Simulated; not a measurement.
# K2Rh4Er2, PBE +U: a self-consistent calculation at fixed positions

Program: an electronic-structure code (development build), plane waves with its own PAW datasets. The cell is a known structure type with other elements put in, at an estimated volume. It was generated, and needn't be a real material.

## Input

Lengths are in Å, energies in eV and positions fractional. Keys for the starting density, mixing and convergence are left out.

```yaml
crystal:
  lattice:
    - [3.63850276, -2.10068916, 6.56980922]
    - [-1.81925138, 3.15103883, 0.0]
    - [3.63850276, 2.10068916, -6.56980922]
  atoms:
    - { symbol: K, position: [0.0, 0.0, 0.0] }
    - { symbol: K, position: [0.5, 0.0, 0.5] }
    - { symbol: Rh, position: [0.48, 0.48, 0.76], spin: 1.0 }
    - { symbol: Rh, position: [0.98, 0.48, 0.26], spin: 1.0 }
    - { symbol: Rh, position: [0.02, 0.52, 0.74], spin: 1.0 }
    - { symbol: Rh, position: [0.52, 0.52, 0.24], spin: 1.0 }
    - { symbol: Er, position: [0.0, 0.0, 0.5], spin: 3.0 }
    - { symbol: Er, position: [0.5, 0.0, 0.0], spin: 3.0 }
kpoints:
  mp_grid: { grid: [4, 6, 3], shift: [0.0, 0.5, 0.5] }
magnetization:
  spin_polarized: true
scf:
  occupations: { method: gaussian, width: 0.0124 }
hamiltonian:
  pseudopotentials: { kind: paw }
  xc: pbe
  hubbard:
    projectors: all-electron-ortho-atomic
    sites:
      - { species: Er, l: f, u_eff: 4.05 }
      - { species: Rh, l: d, u_eff: 2.56 }
basis:
  ecutwfc: 420
```

## Result

- Free energy: -52849.2912 eV per cell, -6606.1614 eV per atom (its zero depends on the PAW datasets)
- Energy extrapolated to zero smearing: -52849.2910 eV per cell
- Valence electrons: 130
- k-points at the start of the run: 36 (the crystal's symmetry wasn't imposed)
- Spin: collinear
- Total spin moment of the cell: about 6.1 μB

Electrons near each atom are the smooth valence density's integral over a sphere (radii in Å: K 1.40, Rh 1.40, Er 1.40). The spheres may overlap, only waves up to 11 Å⁻¹ are summed, and the values aren't ionic charges. The spin moments are the program's own, from other spheres that don't overlap.

| Atom | Electrons | Spin moment, μB |
|---|---|---|
| K 1 | 8.15 | 0.00 |
| K 2 | 8.15 | 0.00 |
| Rh 3 | 16.52 | 0.01 |
| Rh 4 | 16.52 | 0.01 |
| Rh 5 | 16.52 | 0.01 |
| Rh 6 | 16.52 | 0.01 |
| Er 7 | 20.44 | 2.96 |
| Er 8 | 20.44 | 2.96 |

Long-wave Fourier components of the smooth valence density, as its integral over the cell times exp(-iG·r), in electrons:

| h k l | d, Å | Re | Im |
|---|---|---|---|
| 1 0 -1 | 6.570 | -35.7 | 0.00 |
| 2 0 -2 | 3.285 | -1.94 | 0.00 |
| 1 -1 -1 | 3.111 | -16.2 | 0.00 |
| 1 0 1 | 3.111 | -16.2 | 0.00 |
| 1 -1 1 | 3.111 | -16.2 | 0.00 |
| 0 1 0 | 3.001 | -4.17 | 0.00 |
| 0 0 2 | 3.001 | -4.17 | 0.00 |
| 2 -1 0 | 3.001 | -4.18 | 0.00 |
| 2 -1 -2 | 2.655 | 72.7 | 0.00 |
| 0 1 -2 | 2.655 | 72.7 | 0.00 |
| 2 0 0 | 2.655 | 72.7 | 0.00 |
| 1 1 -1 | 2.461 | -5.41 | 0.00 |
| 3 -1 -1 | 2.461 | -5.42 | 0.00 |
| 1 0 -3 | 2.461 | -5.42 | 0.00 |

This state isn't known to be the ground state. An open f shell has many self-consistent states, and a run often ends in a higher one.
